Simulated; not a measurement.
# VF3Mo, PBE0: a self-consistent calculation at fixed positions

Program: an electronic-structure code (development build), plane waves with its own PAW datasets. The cell is a known structure type with other elements put in, then strained and with its atoms displaced. It was generated, and needn't be a real material.

## Input

Lengths are in Å, energies in eV and positions fractional. Keys for the starting density, mixing and convergence are left out.

```yaml
crystal:
  lattice:
    - [3.734635, 0.003668, 0.037118]
    - [0.003668, 3.69327, -0.001417]
    - [0.037118, -0.001417, 3.819795]
  atoms:
    - { symbol: V, position: [0.430295, 0.509534, 0.529666], spin: 2.0 }
    - { symbol: F, position: [0.44572, 0.485835, 0.986238] }
    - { symbol: F, position: [0.993211, 0.503682, 0.481225] }
    - { symbol: F, position: [0.5722, 0.99485, 0.492998] }
    - { symbol: Mo, position: [0.040743, 0.017986, 0.978982], spin: 2.0 }
kpoints:
  mp_grid: { grid: [3, 3, 3], shift: [0, 0, 0] }
magnetization:
  spin_polarized: true
scf:
  occupations: { method: gaussian, width: 0.1787 }
  lower_state_search: full
hamiltonian:
  pseudopotentials: { kind: paw }
  xc: pbe0
basis:
  ecutwfc: 420
```

## Result

- Free energy: -10290.2271 eV per cell, -2058.0454 eV per atom (its zero depends on the PAW datasets)
- Energy extrapolated to zero smearing: -10290.2270 eV per cell
- Valence electrons: 48
- Spin: collinear
- Total spin moment of the cell: about 2.1 μB

Electrons near each atom are the smooth valence density's integral over a sphere (radii in Å: V 1.40, F 0.96, Mo 1.40). The spheres may overlap, only waves up to 11 Å⁻¹ are summed, and the values aren't ionic charges. The spin moments are the program's own, from other spheres that don't overlap.

| Atom | Electrons | Spin moment, μB |
|---|---|---|
| V 1 | 14.44 | -1.69 |
| F 2 | 6.91 | 0.03 |
| F 3 | 6.97 | -0.01 |
| F 4 | 6.86 | 0.04 |
| Mo 5 | 12.50 | 2.99 |

Long-wave Fourier components of the smooth valence density, as its integral over the cell times exp(-iG·r), in electrons:

| h k l | d, Å | Re | Im |
|---|---|---|---|
| 0 0 1 | 3.819 | -6.05 | 2.64 |
| 1 0 0 | 3.734 | -4.56 | -5.62 |
| 0 1 0 | 3.693 | -6.12 | -0.67 |
| 1 0 1 | 2.697 | 9.58 | -3.93 |
| 0 1 -1 | 2.656 | 9.26 | -1.38 |
| 0 1 1 | 2.654 | 9.39 | -2.56 |
| 1 0 -1 | 2.644 | 7.04 | -1.42 |
| 1 1 0 | 2.628 | 8.44 | 4.43 |
| 1 -1 0 | 2.623 | 8.82 | 5.97 |
| 1 1 1 | 2.179 | 11.0 | -1.33 |
| 1 -1 1 | 2.177 | 11.5 | -1.67 |
| 1 1 -1 | 2.152 | 11.4 | -6.87 |
| 1 -1 -1 | 2.148 | 12.4 | -7.16 |
| 0 0 2 | 1.910 | 20.4 | 0.96 |

This state isn't known to be the ground state. A hybrid can settle in a wrong state on a partly filled d or f shell, so these values are doubtful.
